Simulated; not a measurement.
# S6Tl6B2, a composed functional: a self-consistent calculation at fixed positions

Program: an electronic-structure code (development build), plane waves with its own PAW datasets. The cell is strained, with displaced atoms. It was generated, and needn't be a real material.

## Input

Lengths are in Å, energies in eV and positions fractional. Keys for the starting density, mixing and convergence are left out.

```yaml
crystal:
  lattice:
    - [5.30454, 0.034547, -0.054251]
    - [0.061549, 9.614448, -0.166541]
    - [-0.987862, -0.119723, 6.667711]
  atoms:
    - { symbol: S, position: [0.67818, 0.257616, 0.430882] }
    - { symbol: S, position: [0.299975, 0.751941, 0.567351] }
    - { symbol: Tl, position: [0.712352, 0.558292, 0.326958] }
    - { symbol: Tl, position: [0.265405, 0.058992, 0.668185] }
    - { symbol: Tl, position: [0.26871, 0.441947, 0.678658] }
    - { symbol: Tl, position: [0.715261, 0.937181, 0.31643] }
    - { symbol: B, position: [0.391823, 0.245228, 0.242435] }
    - { symbol: B, position: [0.601289, 0.750239, 0.749365] }
    - { symbol: S, position: [0.240112, 0.087897, 0.171981] }
    - { symbol: S, position: [0.742279, 0.583879, 0.828217] }
    - { symbol: S, position: [0.755539, 0.911271, 0.821179] }
    - { symbol: S, position: [0.236202, 0.414118, 0.171178] }
    - { symbol: Tl, position: [0.814006, 0.252609, 0.974266] }
    - { symbol: Tl, position: [0.187464, 0.75099, 0.020824] }
kpoints:
  mp_grid: { grid: [4, 2, 3], shift: [0.5, 0.5, 0.5] }
magnetization:
  spin_polarized: false
scf:
  occupations: { method: fermi_dirac }
  lower_state_search: "off"
hamiltonian:
  pseudopotentials: { kind: paw }
  xc: { exchange: { rpbe: 0.37, b88: 0.63 }, correlation: lyp }
basis:
  ecutwfc: 420
```

## Result

- Free energy: -74529.0130 eV per cell, -5323.5009 eV per atom (its zero depends on the PAW datasets)
- Energy extrapolated to zero smearing: -74529.0129 eV per cell
- Valence electrons: 120
- k-points at the start of the run: 12
- Spin: not polarised

Electrons near each atom are the smooth valence density's integral over a sphere (radii in Å: S 1.32, Tl 1.40, B 1.15). The spheres may overlap, only waves up to 11 Å⁻¹ are summed, and the values aren't ionic charges.

| Atom | Electrons |
|---|---|
| S 1 | 5.46 |
| S 2 | 5.43 |
| Tl 3 | 11.19 |
| Tl 4 | 11.18 |
| Tl 5 | 11.19 |
| Tl 6 | 11.17 |
| B 7 | 3.40 |
| B 8 | 3.35 |
| S 9 | 5.58 |
| S 10 | 5.49 |
| S 11 | 5.53 |
| S 12 | 5.47 |
| Tl 13 | 11.20 |
| Tl 14 | 11.19 |

Long-wave Fourier components of the smooth valence density, as the integral over the cell of the density times exp(-iG·r), in electrons:

| h k l | d, Å | Re | Im |
|---|---|---|---|
| 0 1 0 | 9.610 | -0.54 | 0.25 |
| 0 0 1 | 6.654 | 2.24 | 0.10 |
| 0 1 -1 | 5.561 | 0.55 | 0.32 |
| 0 1 1 | 5.385 | -0.69 | -0.52 |
| 1 0 0 | 5.239 | -5.28 | -0.74 |
| 0 2 0 | 4.805 | 4.26 | 1.23 |
| 1 1 0 | 4.615 | 0.97 | -1.38 |
| 1 -1 0 | 4.585 | 0.14 | 0.25 |
| 1 0 -1 | 4.470 | -3.47 | -1.15 |
| 1 1 -1 | 4.100 | 8.68 | -0.27 |
| 1 -1 -1 | 4.008 | -8.74 | 1.21 |
| 0 2 -1 | 3.960 | -18.9 | 0.52 |
| 1 0 1 | 3.835 | 27.1 | 2.13 |
| 0 2 1 | 3.834 | -18.3 | 0.42 |

This state isn't known to be the ground state.
